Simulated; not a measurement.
# S2, a composed functional: a self-consistent calculation at fixed positions

Program: an electronic-structure code (development build), plane waves with its own PAW datasets. The system is an isolated atom, molecule or cluster in a periodic box.

## Input

Lengths are in Å, energies in eV and positions fractional. Keys for the starting density, mixing and convergence are left out.

```yaml
crystal:
  lattice:
    - [10.057854, 0.0, 0.0]
    - [0.0, 10.937235, 0.0]
    - [0.0, 0.0, 12.163244]
  atoms:
    - { symbol: S, position: [0.12566, 0.38885, 0.477005] }
    - { symbol: S, position: [0.124299, 0.449238, 0.296804] }
kpoints:
  mp_grid: { grid: [1, 1, 1], shift: [0.0, 0.0, 0.0] }
magnetization:
  spin_polarized: false
scf:
  occupations: { method: gaussian, width: 0.0575 }
  lower_state_search: "off"
hamiltonian:
  pseudopotentials: { kind: paw }
  xc: { exchange: r2scan, correlation: pbesol }
basis:
  ecutwfc: 500
```

## Result

- Free energy: -1813.5565 eV per cell, -906.7783 eV per atom (its zero depends on the PAW datasets)
- Energy extrapolated to zero smearing: -1813.5241 eV per cell
- Valence electrons: 12
- k-points at the start of the run: 1
- Spin: not polarised

Electrons near each atom are the smooth valence density's integral over a sphere (radii in Å: S 1.32). The spheres may overlap, only waves up to 11 Å⁻¹ are summed, and the values aren't ionic charges.

| Atom | Electrons |
|---|---|
| S 1 | 4.89 |
| S 2 | 4.89 |

Long-wave Fourier components of the smooth valence density, as its integral over the cell times exp(-iG·r), in electrons:

| h k l | d, Å | Re | Im |
|---|---|---|---|
| 0 0 1 | 12.163 | -7.31 | -6.29 |
| 0 1 0 | 10.937 | -9.60 | -5.36 |
| 1 0 0 | 10.058 | 7.81 | -7.81 |
| 0 1 1 | 8.133 | 3.40 | 9.27 |
| 0 1 -1 | 8.133 | 7.65 | -1.57 |
| 1 0 1 | 7.751 | -8.84 | 0.66 |
| 1 0 -1 | 7.751 | -0.67 | 8.89 |
| 1 1 0 | 7.403 | -9.75 | 2.77 |
| 1 -1 0 | 7.403 | -2.77 | 9.74 |
| 1 1 1 | 6.324 | 8.25 | 3.82 |
| 1 1 -1 | 6.324 | 3.98 | -6.03 |
| 1 -1 1 | 6.324 | 5.98 | -3.95 |
| 1 -1 -1 | 6.324 | -3.83 | -8.27 |
| 0 0 2 | 6.082 | 0.63 | 4.18 |

This state isn't known to be the ground state.
